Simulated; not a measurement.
# Ce2Si4Cr4CP, a composed functional: a self-consistent calculation at fixed positions

Program: an electronic-structure code (development build), plane waves with its own PAW datasets. The cell is a crystal's, with a point defect. It was generated, and needn't be a real material.

## Input

Lengths are in Å, energies in eV and positions fractional. Keys for the starting density, mixing and convergence are left out.

```yaml
crystal:
  lattice:
    - [8.070812, -0.013017, 0.01174]
    - [-0.006508, 4.031406, -0.01535]
    - [0.007732, -0.020218, 5.352696]
  atoms:
    - { symbol: Ce, position: [0.002035, 0.995719, 0.98898] }
    - { symbol: Ce, position: [0.500051, 0.015844, 0.003088] }
    - { symbol: Si, position: [0.247406, 0.501056, 0.228976] }
    - { symbol: Si, position: [0.760393, 0.510454, 0.229047] }
    - { symbol: Si, position: [0.258839, 0.509156, 0.791019] }
    - { symbol: Si, position: [0.748876, 0.511656, 0.780405] }
    - { symbol: Cr, position: [0.005238, 0.50208, 0.502418] }
    - { symbol: Cr, position: [0.506478, 0.477716, 0.497261] }
    - { symbol: Cr, position: [0.249491, 0.997758, 0.498832] }
    - { symbol: Cr, position: [0.750808, 0.004657, 0.484406] }
    - { symbol: C, position: [0.990413, 0.022098, 0.497416] }
    - { symbol: P, position: [0.50167, 0.00499, 0.505538] }
kpoints:
  mp_grid: { grid: [3, 5, 4], shift: [0.0, 0.0, 0.0] }
magnetization:
  spin_polarized: false
scf:
  occupations: { method: cold, width: 0.0415 }
  lower_state_search: "off"
hamiltonian:
  pseudopotentials: { kind: paw }
  xc: { exchange: { b88: 0.74, rpbe: 0.26 }, correlation: pbe }
total_charge: -1
basis:
  ecutwfc: 420
```

## Result

- Free energy: -30282.1262 eV per cell, -2523.5105 eV per atom (its zero depends on the PAW datasets)
- Energy extrapolated to zero smearing: -30282.1239 eV per cell
- Valence electrons: 106
- k-points at the start of the run: 31
- Spin: not polarised

Electrons near each atom are the smooth valence density's integral over a sphere (radii in Å: Ce 1.40, Si 1.40, Cr 1.40, C 1.06, P 1.39). The spheres may overlap, only waves up to 11 Å⁻¹ are summed, and the values aren't ionic charges.

| Atom | Electrons |
|---|---|
| Ce 1 | 9.49 |
| Ce 2 | 9.59 |
| Si 3 | 3.75 |
| Si 4 | 3.75 |
| Si 5 | 3.69 |
| Si 6 | 3.65 |
| Cr 7 | 14.04 |
| Cr 8 | 14.56 |
| Cr 9 | 14.18 |
| Cr 10 | 14.39 |
| C 11 | 3.92 |
| P 12 | 6.63 |

Long-wave Fourier components of the smooth valence density, as its integral over the cell times exp(-iG·r), in electrons:

| h k l | d, Å | Re | Im |
|---|---|---|---|
| 1 0 0 | 8.071 | -0.50 | 0.24 |
| 0 0 1 | 5.353 | -36.6 | -0.90 |
| 1 0 1 | 4.467 | 1.00 | 0.05 |
| 1 0 -1 | 4.455 | -1.07 | -1.07 |
| 2 0 0 | 4.035 | 11.5 | -1.09 |
| 0 1 0 | 4.031 | 11.6 | -2.21 |
| 1 -1 0 | 3.611 | -0.23 | -2.06 |
| 1 1 0 | 3.602 | 0.62 | 2.17 |
| 0 1 -1 | 3.232 | 4.81 | 2.23 |
| 2 0 1 | 3.227 | 4.75 | 2.48 |
| 2 0 -1 | 3.218 | 4.67 | -0.29 |
| 0 1 1 | 3.208 | 4.45 | 0.85 |
| 1 -1 1 | 3.005 | 0.88 | 0.73 |
| 1 1 -1 | 2.996 | -1.88 | -0.82 |

This state isn't known to be the ground state.
